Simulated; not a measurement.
# Zn2C2O6, Hartree-Fock: a self-consistent calculation at fixed positions

Program: an electronic-structure code (development build), plane waves with its own PAW datasets. The cell matches entry 9000099 of the Crystallography Open Database, at 1.011 times its volume per atom.

## Input

Lengths are in Å, energies in eV and positions fractional. Keys for the starting density, mixing and convergence are left out.

```yaml
crystal:
  lattice:
    - [4.669576, 0.0, 0.0]
    - [-2.334788, 4.043978, 0.0]
    - [-2.334788, 1.347993, 5.026388]
  atoms:
    - { symbol: Zn, position: [0.0, 0.0, 0.0] }
    - { symbol: Zn, position: [0.5, 0.5, 0.5] }
    - { symbol: C, position: [0.25, 0.75, 0.75] }
    - { symbol: C, position: [0.75, 0.25, 0.25] }
    - { symbol: O, position: [0.5264, 0.75, 0.75] }
    - { symbol: O, position: [0.25, 0.0264, 0.75] }
    - { symbol: O, position: [0.9736, 0.4736, 0.75] }
    - { symbol: O, position: [0.4736, 0.25, 0.25] }
    - { symbol: O, position: [0.75, 0.9736, 0.25] }
    - { symbol: O, position: [0.0264, 0.5264, 0.25] }
kpoints:
  mp_grid: { grid: [3, 3, 2], shift: [0, 0, 0] }
magnetization:
  spin_polarized: false
scf:
  occupations: { method: fermi_dirac }
hamiltonian:
  pseudopotentials: { kind: paw }
  xc: hf
basis:
  ecutwfc: 420
```

## Result

The hybrid ran on the mesh above. Its free energy and density were then corrected to a 5×5×4 mesh, by adding the change that a PBE run showed between the two meshes.

- Free energy: -10410.9163 eV per cell, -1041.0916 eV per atom (its zero depends on the PAW datasets)
- Valence electrons: 68
- k-points at the start of the run: 8
- Spin: not polarised

Electrons near each atom are the smooth valence density's integral over a sphere (radii in Å: Zn 1.40, C 1.06, O 0.95). The spheres may overlap, only waves up to 11 Å⁻¹ are summed, and the values aren't ionic charges.

| Atom | Electrons |
|---|---|
| Zn 1 | 11.23 |
| Zn 2 | 11.23 |
| C 3 | 5.79 |
| C 4 | 5.79 |
| O 5 | 6.10 |
| O 6 | 6.10 |
| O 7 | 6.10 |
| O 8 | 6.10 |
| O 9 | 6.10 |
| O 10 | 6.10 |

Long-wave Fourier components of the smooth valence density, as its integral over the cell times exp(-iG·r), in electrons:

| h k l | d, Å | Re | Im |
|---|---|---|---|
| 0 1 1 | 3.564 | 7.03 | 0.00 |
| 1 -1 0 | 3.564 | 7.03 | 0.00 |
| 1 0 -1 | 3.564 | 7.03 | 0.00 |
| 0 1 -1 | 2.757 | 25.2 | 0.00 |
| 1 0 1 | 2.757 | 25.2 | 0.00 |
| 1 -1 -2 | 2.757 | 25.2 | 0.00 |
| 0 0 2 | 2.513 | -11.7 | 0.00 |
| 1 -2 -1 | 2.335 | 7.74 | 0.00 |
| 1 1 0 | 2.335 | 7.74 | 0.00 |
| 2 -1 -1 | 2.335 | 7.74 | 0.00 |
| 1 -2 0 | 2.118 | 15.3 | 0.00 |
| 1 -2 -2 | 2.118 | -15.3 | 0.00 |
| 1 1 1 | 2.118 | 15.3 | 0.00 |
| 1 1 -1 | 2.118 | -15.3 | 0.00 |

This state isn't known to be the ground state.
